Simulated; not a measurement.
# Ag2Br2C2H6, a composed functional: a self-consistent calculation at fixed positions

Program: an electronic-structure code (development build), plane waves with its own PAW datasets. The cell is a known structure type with other elements put in, at an estimated volume. It was generated, and needn't be a real material.

## Input

Lengths are in Å, energies in eV and positions fractional. Keys for the starting density, mixing and convergence are left out.

```yaml
crystal:
  lattice:
    - [4.188713, 0.0, 0.0]
    - [0.0, 5.866855, 0.0]
    - [-0.887231, 0.0, 6.691362]
  atoms:
    - { symbol: Ag, position: [0.66743, 0.25, 0.03322] }
    - { symbol: Ag, position: [0.33257, 0.75, 0.96678] }
    - { symbol: Br, position: [0.0431, 0.25, 0.76817] }
    - { symbol: Br, position: [0.9569, 0.75, 0.23183] }
    - { symbol: C, position: [0.4612, 0.25, 0.315] }
    - { symbol: C, position: [0.5388, 0.75, 0.685] }
    - { symbol: H, position: [0.633923, 0.25, 0.436314] }
    - { symbol: H, position: [0.366077, 0.75, 0.563686] }
    - { symbol: H, position: [0.335108, 0.398626, 0.313801] }
    - { symbol: H, position: [0.664892, 0.898626, 0.686199] }
    - { symbol: H, position: [0.664892, 0.601374, 0.686199] }
    - { symbol: H, position: [0.335108, 0.101374, 0.313801] }
kpoints:
  mp_grid: { grid: [4, 3, 3], shift: [0.5, 0.0, 0.0] }
magnetization:
  spin_polarized: false
scf:
  occupations: { method: fermi_dirac }
  lower_state_search: "off"
hamiltonian:
  pseudopotentials: { kind: paw }
  xc: { exchange: r2scan, correlation: pbe }
basis:
  ecutwfc: 500
```

## Result

- Free energy: -21390.2610 eV per cell, -1782.5218 eV per atom (its zero depends on the PAW datasets)
- Energy extrapolated to zero smearing: -21390.1599 eV per cell
- Valence electrons: 66
- k-points at the start of the run: 12
- Spin: not polarised

Electrons near each atom are the smooth valence density's integral over a sphere (radii in Å: Ag 1.40, Br 1.40, C 1.06, H 0.66). The spheres may overlap, only waves up to 11 Å⁻¹ are summed, and the values aren't ionic charges.

| Atom | Electrons |
|---|---|
| Ag 1 | 17.94 |
| Ag 2 | 17.94 |
| Br 3 | 6.10 |
| Br 4 | 6.10 |
| C 5 | 4.56 |
| C 6 | 4.56 |
| H 7 | 0.97 |
| H 8 | 0.97 |
| H 9 | 0.97 |
| H 10 | 0.97 |
| H 11 | 0.97 |
| H 12 | 0.97 |

Long-wave Fourier components of the smooth valence density, as its integral over the cell times exp(-iG·r), in electrons:

| h k l | d, Å | Re | Im |
|---|---|---|---|
| 0 0 1 | 6.691 | 29.2 | 0.00 |
| 0 1 1 | 4.411 | -5.38 | 0.00 |
| 0 1 -1 | 4.411 | 5.38 | 0.00 |
| 1 0 0 | 4.152 | -15.0 | 0.00 |
| 1 0 -1 | 3.756 | -13.6 | 0.00 |
| 1 1 0 | 3.389 | 20.1 | 0.00 |
| 1 -1 0 | 3.389 | -20.1 | 0.00 |
| 0 0 2 | 3.346 | 13.4 | 0.00 |
| 1 0 1 | 3.337 | -5.12 | 0.00 |
| 1 1 -1 | 3.163 | 7.72 | 0.00 |
| 1 -1 -1 | 3.163 | -7.72 | 0.00 |
| 0 2 0 | 2.933 | -35.6 | 0.00 |
| 0 1 2 | 2.906 | -3.28 | 0.00 |
| 0 1 -2 | 2.906 | 3.28 | 0.00 |

This state isn't known to be the ground state.
